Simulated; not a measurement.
# Th2Mg4, PBE: a self-consistent calculation at fixed positions

Program: an electronic-structure code (development build), plane waves with its own PAW datasets. The cell is strained, with displaced atoms. It was generated, and needn't be a real material.

## Input

Lengths are in Å, energies in eV and positions fractional. Keys for the starting density, mixing and convergence are left out.

```yaml
crystal:
  lattice:
    - [0.040573, 4.26099, 4.267864]
    - [4.251129, 0.060333, 4.248104]
    - [4.262965, 4.253065, 0.048498]
  atoms:
    - { symbol: Th, position: [0.959809, 0.008004, 0.068417] }
    - { symbol: Th, position: [0.186888, 0.2793, 0.333365] }
    - { symbol: Mg, position: [0.641319, 0.562891, 0.64676] }
    - { symbol: Mg, position: [0.070693, 0.601315, 0.740739] }
    - { symbol: Mg, position: [0.604811, 0.623485, 0.11653] }
    - { symbol: Mg, position: [0.575746, 0.145221, 0.653194] }
kpoints:
  mp_grid: { grid: [4, 4, 4], shift: [0.5, 0.5, 0.5] }
magnetization:
  spin_polarized: false
scf:
  occupations: { method: fermi_dirac }
  lower_state_search: "off"
hamiltonian:
  pseudopotentials: { kind: paw }
  xc: pbe
basis:
  ecutwfc: 420
```

## Result

- Free energy: -34161.4181 eV per cell, -5693.5697 eV per atom (its zero depends on the PAW datasets)
- Energy extrapolated to zero smearing: -34161.3207 eV per cell
- Valence electrons: 64
- k-points at the start of the run: 32
- Spin: not polarised

Electrons near each atom are the smooth valence density's integral over a sphere (radii in Å: Th 1.40, Mg 1.40). The spheres may overlap, only waves up to 11 Å⁻¹ are summed, and the values aren't ionic charges.

| Atom | Electrons |
|---|---|
| Th 1 | 8.53 |
| Th 2 | 8.55 |
| Mg 3 | 9.10 |
| Mg 4 | 9.08 |
| Mg 5 | 9.07 |
| Mg 6 | 9.05 |

Long-wave Fourier components of the smooth valence density, as its integral over the cell times exp(-iG·r), in electrons:

| h k l | d, Å | Re | Im |
|---|---|---|---|
| 1 1 1 | 4.945 | -3.27 | -5.21 |
| 1 0 0 | 4.882 | -1.75 | 7.05 |
| 0 0 1 | 4.870 | -1.11 | 6.98 |
| 0 1 0 | 4.852 | -9.53 | -0.21 |
| 0 1 1 | 4.236 | 0.38 | 2.47 |
| 1 1 0 | 4.233 | -1.90 | -0.77 |
| 1 0 1 | 4.226 | 0.71 | -0.76 |
| 2 1 1 | 3.015 | 6.79 | 3.78 |
| 1 1 2 | 3.011 | 2.48 | -13.9 |
| 1 2 1 | 3.005 | 7.71 | -4.82 |
| 1 0 -1 | 2.985 | 7.91 | 2.01 |
| 1 -1 0 | 2.974 | 6.32 | -3.78 |
| 0 1 -1 | 2.967 | 3.24 | 11.4 |
| 2 2 1 | 2.571 | 13.8 | -9.03 |

This state isn't known to be the ground state.
